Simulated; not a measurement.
# MnSn2Sr2, a composed functional: a self-consistent calculation at fixed positions

Program: an electronic-structure code (development build), plane waves with its own PAW datasets. The cell is a crystal's, with a point defect. It was generated, and needn't be a real material.

## Input

Lengths are in Å, energies in eV and positions fractional. Keys for the starting density, mixing and convergence are left out.

```yaml
crystal:
  lattice:
    - [4.592679, 0.009003, -0.028778]
    - [0.009003, 4.809028, 0.022103]
    - [-0.047828, 0.036735, 7.535341]
  atoms:
    - { symbol: Mn, position: [0.518111, 0.467519, 0.988316] }
    - { symbol: Sn, position: [0.957157, 0.53765, 0.642469] }
    - { symbol: Sn, position: [0.495916, 0.961719, 0.324549] }
    - { symbol: Sr, position: [0.991792, 0.554992, 0.213038] }
    - { symbol: Sr, position: [0.458487, 0.004005, 0.826098] }
kpoints:
  mp_grid: { grid: [4, 4, 3], shift: [0.5, 0.0, 0.5] }
magnetization:
  spin_polarized: false
scf:
  occupations: { method: fermi_dirac, width: 0.1102 }
  lower_state_search: "off"
hamiltonian:
  pseudopotentials: { kind: paw }
  xc: { exchange: { rpbe: 0.81, pbe: 0.19 }, correlation: lda }
basis:
  ecutwfc: 420
```

## Result

- Free energy: -23287.9864 eV per cell, -4657.5973 eV per atom (its zero depends on the PAW datasets)
- Energy extrapolated to zero smearing: -23287.8224 eV per cell
- Valence electrons: 63
- k-points at the start of the run: 24
- Spin: not polarised

Electrons near each atom are the smooth valence density's integral over a sphere (radii in Å: Mn 1.40, Sn 1.40, Sr 1.40). The spheres may overlap, only waves up to 11 Å⁻¹ are summed, and the values aren't ionic charges.

| Atom | Electrons |
|---|---|
| Mn 1 | 14.29 |
| Sn 2 | 12.14 |
| Sn 3 | 12.18 |
| Sr 4 | 8.16 |
| Sr 5 | 8.16 |

Long-wave Fourier components of the smooth valence density, as its integral over the cell times exp(-iG·r), in electrons:

| h k l | d, Å | Re | Im |
|---|---|---|---|
| 0 0 1 | 7.535 | 6.32 | -1.14 |
| 0 1 0 | 4.809 | -12.3 | 4.84 |
| 1 0 0 | 4.592 | -12.9 | 2.66 |
| 0 1 1 | 4.071 | -6.04 | -10.9 |
| 0 1 -1 | 4.036 | -11.4 | 1.62 |
| 1 0 -1 | 3.944 | -14.1 | -5.27 |
| 1 0 1 | 3.900 | -15.5 | 3.67 |
| 0 0 2 | 3.767 | -4.72 | 2.28 |
| 1 1 0 | 3.328 | -16.4 | -1.36 |
| 1 -1 0 | 3.315 | -15.6 | -9.27 |
| 1 -1 -1 | 3.052 | 10.7 | -5.14 |
| 1 1 -1 | 3.047 | 15.5 | 0.12 |
| 1 1 1 | 3.041 | 16.5 | 3.64 |
| 1 -1 1 | 3.017 | 19.2 | -0.11 |

This state isn't known to be the ground state.
